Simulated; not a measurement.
# Ga4Au4Cd4, LDA: a self-consistent calculation at fixed positions

Program: an electronic-structure code (development build), plane waves with its own PAW datasets. The cell is a known structure type with other elements put in, then strained and with its atoms displaced. It was generated, and needn't be a real material.

## Input

Lengths are in Å, energies in eV and positions fractional. Keys for the starting density, mixing and convergence are left out.

```yaml
crystal:
  lattice:
    - [7.420578, -0.171064, 0.104297]
    - [-0.106698, 4.537694, 0.086386]
    - [0.110757, 0.147076, 7.70862]
  atoms:
    - { symbol: Ga, position: [0.16972, 0.265934, 0.064412] }
    - { symbol: Ga, position: [0.324757, 0.76307, 0.576553] }
    - { symbol: Ga, position: [0.656839, 0.235973, 0.419035] }
    - { symbol: Ga, position: [0.81501, 0.759333, 0.920827] }
    - { symbol: Au, position: [0.308722, 0.221587, 0.405587] }
    - { symbol: Au, position: [0.211639, 0.705713, 0.933152] }
    - { symbol: Au, position: [0.780065, 0.284575, 0.072129] }
    - { symbol: Au, position: [0.697935, 0.714353, 0.591912] }
    - { symbol: Cd, position: [0.019568, 0.271976, 0.716547] }
    - { symbol: Cd, position: [0.492854, 0.767904, 0.200252] }
    - { symbol: Cd, position: [0.51425, 0.289192, 0.794039] }
    - { symbol: Cd, position: [0.002867, 0.738012, 0.291393] }
kpoints:
  mp_grid: { grid: [3, 4, 3], shift: [0.0, 0.0, 0.5] }
magnetization:
  spin_polarized: false
scf:
  occupations: { method: fermi_dirac }
  lower_state_search: "off"
hamiltonian:
  pseudopotentials: { kind: paw }
  xc: lda
basis:
  ecutwfc: 420
```

## Result

- Free energy: -98758.2008 eV per cell, -8229.8501 eV per atom (its zero depends on the PAW datasets)
- Energy extrapolated to zero smearing: -98758.1196 eV per cell
- Valence electrons: 208
- k-points at the start of the run: 19
- Spin: not polarised

Electrons near each atom are the smooth valence density's integral over a sphere (radii in Å: Ga 1.40, Au 1.40, Cd 1.40). The spheres may overlap, only waves up to 11 Å⁻¹ are summed, and the values aren't ionic charges.

| Atom | Electrons |
|---|---|
| Ga 1 | 12.21 |
| Ga 2 | 11.94 |
| Ga 3 | 11.95 |
| Ga 4 | 11.99 |
| Au 5 | 17.88 |
| Au 6 | 17.96 |
| Au 7 | 17.87 |
| Au 8 | 17.85 |
| Cd 9 | 18.61 |
| Cd 10 | 18.64 |
| Cd 11 | 18.67 |
| Cd 12 | 18.60 |

Long-wave Fourier components of the smooth valence density, as its integral over the cell times exp(-iG·r), in electrons:

| h k l | d, Å | Re | Im |
|---|---|---|---|
| 0 0 1 | 7.702 | 5.14 | 0.36 |
| 1 0 0 | 7.412 | -6.00 | -1.51 |
| 1 0 1 | 5.422 | 12.8 | 2.33 |
| 1 0 -1 | 5.263 | 19.7 | -0.23 |
| 0 1 0 | 4.531 | -12.4 | 0.18 |
| 0 1 1 | 3.974 | 6.31 | -9.78 |
| 1 -1 0 | 3.950 | -4.27 | -4.44 |
| 0 0 2 | 3.851 | -0.50 | 1.49 |
| 0 1 -1 | 3.841 | -21.1 | 8.27 |
| 1 1 0 | 3.787 | -3.27 | -1.98 |
| 2 0 0 | 3.706 | -7.96 | -8.32 |
| 1 -1 -1 | 3.541 | -7.16 | 0.86 |
| 1 -1 1 | 3.489 | -18.8 | 16.9 |
| 1 1 1 | 3.465 | 16.1 | 5.70 |

This state isn't known to be the ground state.
